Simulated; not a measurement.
# C4K2Cu2, r2SCAN: a self-consistent calculation at fixed positions

Program: an electronic-structure code (development build), plane waves with its own PAW datasets. The cell matches entry 1536164 of the Crystallography Open Database, at 1.025 times its volume per atom.

## Input

Lengths are in Å, energies in eV and positions fractional. Keys for the starting density, mixing and convergence are left out.

```yaml
crystal:
  lattice:
    - [4.951015, 0.0, 0.0]
    - [0.0, 4.951015, 0.0]
    - [0.0, 0.0, 7.671663]
  atoms:
    - { symbol: C, position: [0.1223, 0.5, 0.5] }
    - { symbol: C, position: [0.5, 0.1223, 0.0] }
    - { symbol: C, position: [0.8777, 0.5, 0.5] }
    - { symbol: C, position: [0.5, 0.8777, 0.0] }
    - { symbol: K, position: [0.0, 0.0, 0.25] }
    - { symbol: K, position: [0.0, 0.0, 0.75] }
    - { symbol: Cu, position: [0.5, 0.5, 0.0] }
    - { symbol: Cu, position: [0.5, 0.5, 0.5] }
kpoints:
  mp_grid: { grid: [4, 4, 3], shift: [0.5, 0.5, 0.5] }
magnetization:
  spin_polarized: false
scf:
  occupations: { method: gaussian, width: 0.0264 }
  lower_state_search: "off"
hamiltonian:
  pseudopotentials: { kind: paw }
  xc: r2scan
basis:
  ecutwfc: 500
```

## Result

- Free energy: -17352.0586 eV per cell, -2169.0073 eV per atom (its zero depends on the PAW datasets)
- Energy extrapolated to zero smearing: -17352.0586 eV per cell
- Valence electrons: 72
- k-points at the start of the run: 6
- Spin: not polarised

Electrons near each atom are the smooth valence density's integral over a sphere (radii in Å: C 1.06, K 1.40, Cu 1.40). The spheres may overlap, only waves up to 11 Å⁻¹ are summed, and the values aren't ionic charges.

| Atom | Electrons |
|---|---|
| C 1 | 4.40 |
| C 2 | 4.40 |
| C 3 | 4.40 |
| C 4 | 4.40 |
| K 5 | 7.78 |
| K 6 | 7.78 |
| Cu 7 | 18.88 |
| Cu 8 | 18.88 |

Long-wave Fourier components of the smooth valence density, as the integral over the cell of the density times exp(-iG·r), in electrons:

| h k l | d, Å | Re | Im |
|---|---|---|---|
| 0 1 0 | 4.951 | -22.2 | 0.00 |
| 1 0 0 | 4.951 | -22.2 | 0.00 |
| 0 1 1 | 4.160 | 10.7 | 0.00 |
| 0 1 -1 | 4.160 | 10.7 | 0.00 |
| 1 0 1 | 4.160 | -10.7 | 0.00 |
| 1 0 -1 | 4.160 | -10.7 | 0.00 |
| 0 0 2 | 3.836 | 31.5 | 0.00 |
| 1 1 0 | 3.501 | 34.5 | 0.00 |
| 1 -1 0 | 3.501 | 34.5 | 0.00 |
| 0 1 2 | 3.032 | -40.8 | 0.00 |
| 0 1 -2 | 3.032 | -40.8 | 0.00 |
| 1 0 2 | 3.032 | -40.8 | 0.00 |
| 1 0 -2 | 3.032 | -40.8 | 0.00 |
| 1 1 2 | 2.586 | 12.8 | 0.00 |

This state isn't known to be the ground state.
